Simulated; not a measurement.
# K8P8Mn7, PBEsol: a self-consistent calculation at fixed positions

Program: an electronic-structure code (development build), plane waves with its own PAW datasets. The cell is a crystal's, with a point defect. It was generated, and needn't be a real material.

## Input

Lengths are in Å, energies in eV and positions fractional. Keys for the starting density, mixing and convergence are left out.

```yaml
crystal:
  lattice:
    - [8.681173, 4.346407, -0.038879]
    - [0.027952, 8.63691, -0.012521]
    - [-0.029333, -0.01126, 7.797109]
  atoms:
    - { symbol: K, position: [0.993699, 0.227037, 0.633155] }
    - { symbol: K, position: [0.009521, 0.720323, 0.669908] }
    - { symbol: K, position: [0.513604, 0.973945, 0.656012] }
    - { symbol: K, position: [0.518616, 0.471043, 0.659707] }
    - { symbol: K, position: [0.280909, 0.343718, 0.370921] }
    - { symbol: K, position: [0.255824, 0.874828, 0.358493] }
    - { symbol: K, position: [0.780953, 0.082285, 0.351675] }
    - { symbol: K, position: [0.746473, 0.634641, 0.360996] }
    - { symbol: P, position: [0.026309, 0.260977, 0.191132] }
    - { symbol: P, position: [0.002867, 0.765847, 0.199776] }
    - { symbol: P, position: [0.460127, 0.997889, 0.183162] }
    - { symbol: P, position: [0.483406, 0.535185, 0.173796] }
    - { symbol: P, position: [0.253326, 0.378188, 0.798402] }
    - { symbol: P, position: [0.235322, 0.896883, 0.848317] }
    - { symbol: P, position: [0.755574, 0.108727, 0.835387] }
    - { symbol: P, position: [0.748117, 0.615562, 0.791379] }
    - { symbol: Mn, position: [0.968794, 0.525007, 0.976509] }
    - { symbol: Mn, position: [0.506819, 0.255407, 0.969936] }
    - { symbol: Mn, position: [0.491486, 0.744238, 0.003317] }
    - { symbol: Mn, position: [0.241244, 0.141108, 0.992088] }
    - { symbol: Mn, position: [0.249471, 0.587237, 0.026091] }
    - { symbol: Mn, position: [0.751658, 0.360099, 0.009651] }
    - { symbol: Mn, position: [0.747942, 0.877733, 0.019607] }
kpoints:
  mp_grid: { grid: [2, 3, 3], shift: [0.5, 0.0, 0.5] }
magnetization:
  spin_polarized: false
scf:
  occupations: { method: fermi_dirac, width: 0.0387 }
  lower_state_search: "off"
hamiltonian:
  pseudopotentials: { kind: paw }
  xc: pbesol
total_charge: -1
basis:
  ecutwfc: 420
```

## Result

- Free energy: -45116.7249 eV per cell, -1961.5967 eV per atom (its zero depends on the PAW datasets)
- Energy extrapolated to zero smearing: -45116.6373 eV per cell
- Valence electrons: 218
- k-points at the start of the run: 9
- Spin: not polarised

Electrons near each atom are the smooth valence density's integral over a sphere (radii in Å: K 1.40, P 1.39, Mn 1.40). The spheres may overlap, only waves up to 11 Å⁻¹ are summed, and the values aren't ionic charges.

| Atom | Electrons |
|---|---|
| K 1 | 7.86 |
| K 2 | 7.90 |
| K 3 | 7.88 |
| K 4 | 7.89 |
| K 5 | 7.88 |
| K 6 | 7.89 |
| K 7 | 7.88 |
| K 8 | 7.87 |
| P 9 | 4.28 |
| P 10 | 4.27 |
| P 11 | 4.37 |
| P 12 | 4.51 |
| P 13 | 4.39 |
| P 14 | 4.28 |
| P 15 | 4.40 |
| P 16 | 4.36 |
| Mn 17 | 14.17 |
| Mn 18 | 14.20 |
| Mn 19 | 14.36 |
| Mn 20 | 14.37 |
| Mn 21 | 14.24 |
| Mn 22 | 14.07 |
| Mn 23 | 14.12 |

Long-wave Fourier components of the smooth valence density, as its integral over the cell times exp(-iG·r), in electrons:

| h k l | d, Å | Re | Im |
|---|---|---|---|
| 1 0 0 | 8.667 | -13.5 | 1.74 |
| 0 0 1 | 7.797 | 74.0 | 1.63 |
| 1 1 0 | 7.750 | -14.8 | 1.75 |
| 0 1 0 | 7.710 | -13.6 | -0.80 |
| 1 0 -1 | 5.818 | -11.0 | 1.68 |
| 1 0 1 | 5.775 | -15.7 | 0.52 |
| 1 1 -1 | 5.513 | -9.15 | 5.18 |
| 0 1 1 | 5.485 | -9.43 | -5.01 |
| 1 1 1 | 5.481 | -12.6 | 0.00 |
| 0 1 -1 | 5.480 | -21.2 | 2.86 |
| 2 1 0 | 4.817 | -13.4 | 2.08 |
| 1 -1 0 | 4.788 | -5.10 | 0.03 |
| 2 0 0 | 4.333 | -13.1 | 6.49 |
| 1 2 0 | 4.318 | -9.95 | -9.74 |

This state isn't known to be the ground state.
